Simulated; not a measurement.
# CoBi2Mg2, r2SCAN: a self-consistent calculation at fixed positions

Program: an electronic-structure code (development build), plane waves with its own PAW datasets. The cell is a known structure type with other elements put in, then strained and with its atoms displaced. It was generated, and needn't be a real material.

## Input

Lengths are in Å, energies in eV and positions fractional. Keys for the starting density, mixing and convergence are left out.

```yaml
crystal:
  lattice:
    - [2.345758, 3.922622, -0.143437]
    - [-2.30304, 3.897958, -0.21981]
    - [0.123556, -0.339282, 7.233846]
  atoms:
    - { symbol: Co, position: [0.02502, 0.980241, 0.978236] }
    - { symbol: Bi, position: [0.670895, 0.640937, 0.237252] }
    - { symbol: Bi, position: [0.324415, 0.362568, 0.735829] }
    - { symbol: Mg, position: [0.663113, 0.665696, 0.656018] }
    - { symbol: Mg, position: [0.323672, 0.380969, 0.37807] }
kpoints:
  mp_grid: { grid: [5, 5, 3], shift: [0.0, 0.5, 0.0] }
magnetization:
  spin_polarized: false
scf:
  occupations: { method: fermi_dirac }
  lower_state_search: "off"
hamiltonian:
  pseudopotentials: { kind: paw }
  xc: r2scan
basis:
  ecutwfc: 500
```

## Result

- Free energy: -33803.3908 eV per cell, -6760.6782 eV per atom (its zero depends on the PAW datasets)
- Energy extrapolated to zero smearing: -33803.3132 eV per cell
- Valence electrons: 67
- k-points at the start of the run: 38
- Spin: not polarised

Electrons near each atom are the smooth valence density's integral over a sphere (radii in Å: Co 1.39, Bi 1.40, Mg 1.40). The spheres may overlap, only waves up to 11 Å⁻¹ are summed, and the values aren't ionic charges.

| Atom | Electrons |
|---|---|
| Co 1 | 15.90 |
| Bi 2 | 12.99 |
| Bi 3 | 13.12 |
| Mg 4 | 9.03 |
| Mg 5 | 9.06 |

Long-wave Fourier components of the smooth valence density, as its integral over the cell times exp(-iG·r), in electrons:

| h k l | d, Å | Re | Im |
|---|---|---|---|
| 0 0 1 | 7.207 | 4.05 | 3.41 |
| 1 0 0 | 4.014 | -3.19 | -2.71 |
| 0 1 0 | 3.968 | -8.87 | 3.33 |
| 1 1 0 | 3.897 | 0.45 | 0.16 |
| 0 0 2 | 3.604 | -8.11 | 1.05 |
| 0 1 -1 | 3.595 | 14.5 | 0.63 |
| 1 1 -1 | 3.571 | 23.7 | -3.70 |
| 1 0 -1 | 3.535 | 11.2 | -0.59 |
| 1 0 1 | 3.480 | 24.3 | 1.67 |
| 0 1 1 | 3.369 | 23.8 | 5.17 |
| 1 1 1 | 3.301 | 10.7 | -3.01 |
| 1 1 -2 | 2.778 | 30.0 | -3.11 |
| 0 1 -2 | 2.776 | 12.2 | -4.11 |
| 1 0 -2 | 2.707 | 7.19 | -8.69 |

This state isn't known to be the ground state.
